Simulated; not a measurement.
# Br2Pt2Si4, a composed functional: a self-consistent calculation at fixed positions

Program: an electronic-structure code (development build), plane waves with its own PAW datasets. The cell is a known structure type with other elements put in, then strained and with its atoms displaced. It was generated, and needn't be a real material.

## Input

Lengths are in Å, energies in eV and positions fractional. Keys for the starting density, mixing and convergence are left out.

```yaml
crystal:
  lattice:
    - [4.207234, -0.007526, 0.003672]
    - [2.118288, -8.227137, -0.005655]
    - [-0.003629, -0.003798, -4.141647]
  atoms:
    - { symbol: Br, position: [0.174711, 0.738732, 0.800838] }
    - { symbol: Br, position: [0.82925, 0.23053, 0.306336] }
    - { symbol: Pt, position: [0.329684, 0.357957, 0.717483] }
    - { symbol: Pt, position: [0.628386, 0.62624, 0.213074] }
    - { symbol: Si, position: [0.772448, 0.493804, 0.672922] }
    - { symbol: Si, position: [0.30042, 0.484368, 0.233841] }
    - { symbol: Si, position: [0.457335, 0.086789, 0.769184] }
    - { symbol: Si, position: [0.582689, 0.940058, 0.270374] }
kpoints:
  mp_grid: { grid: [5, 3, 4], shift: [0.5, 0.0, 0.0] }
magnetization:
  spin_polarized: false
scf:
  occupations: { method: fermi_dirac }
  lower_state_search: "off"
hamiltonian:
  pseudopotentials: { kind: paw }
  xc:
    exchange: { pbe: { weight: 1.0, kappa: 1.211, mu: 0.1536 } }
    correlation: pbe
basis:
  ecutwfc: 420
```

## Result

- Free energy: -32843.8672 eV per cell, -4105.4834 eV per atom (its zero depends on the PAW datasets)
- Energy extrapolated to zero smearing: -32843.7982 eV per cell
- Valence electrons: 66
- k-points at the start of the run: 31
- Spin: not polarised

Electrons near each atom are the smooth valence density's integral over a sphere (radii in Å: Br 1.40, Pt 1.40, Si 1.40). The spheres may overlap, only waves up to 11 Å⁻¹ are summed, and the values aren't ionic charges.

| Atom | Electrons |
|---|---|
| Br 1 | 6.13 |
| Br 2 | 6.13 |
| Pt 3 | 17.60 |
| Pt 4 | 17.56 |
| Si 5 | 4.00 |
| Si 6 | 4.46 |
| Si 7 | 3.47 |
| Si 8 | 3.14 |

Long-wave Fourier components of the smooth valence density, as its integral over the cell times exp(-iG·r), in electrons:

| h k l | d, Å | Re | Im |
|---|---|---|---|
| 0 1 0 | 8.223 | -22.6 | -2.04 |
| 0 0 1 | 4.142 | -0.53 | -0.10 |
| 0 2 0 | 4.112 | -5.19 | -1.77 |
| 1 1 0 | 4.080 | -1.54 | 0.39 |
| 1 0 0 | 4.072 | -15.7 | -1.66 |
| 0 1 1 | 3.702 | 12.6 | 6.66 |
| 0 1 -1 | 3.696 | -12.8 | 6.09 |
| 1 2 0 | 3.343 | 14.9 | 5.03 |
| 1 -1 0 | 3.332 | 16.3 | 2.52 |
| 0 2 1 | 2.921 | -19.1 | -7.02 |
| 0 2 -1 | 2.915 | 19.3 | -1.96 |
| 1 1 -1 | 2.908 | 21.1 | 1.09 |
| 1 0 -1 | 2.907 | -20.7 | -1.03 |
| 1 1 1 | 2.905 | -19.7 | -7.13 |

This state isn't known to be the ground state.
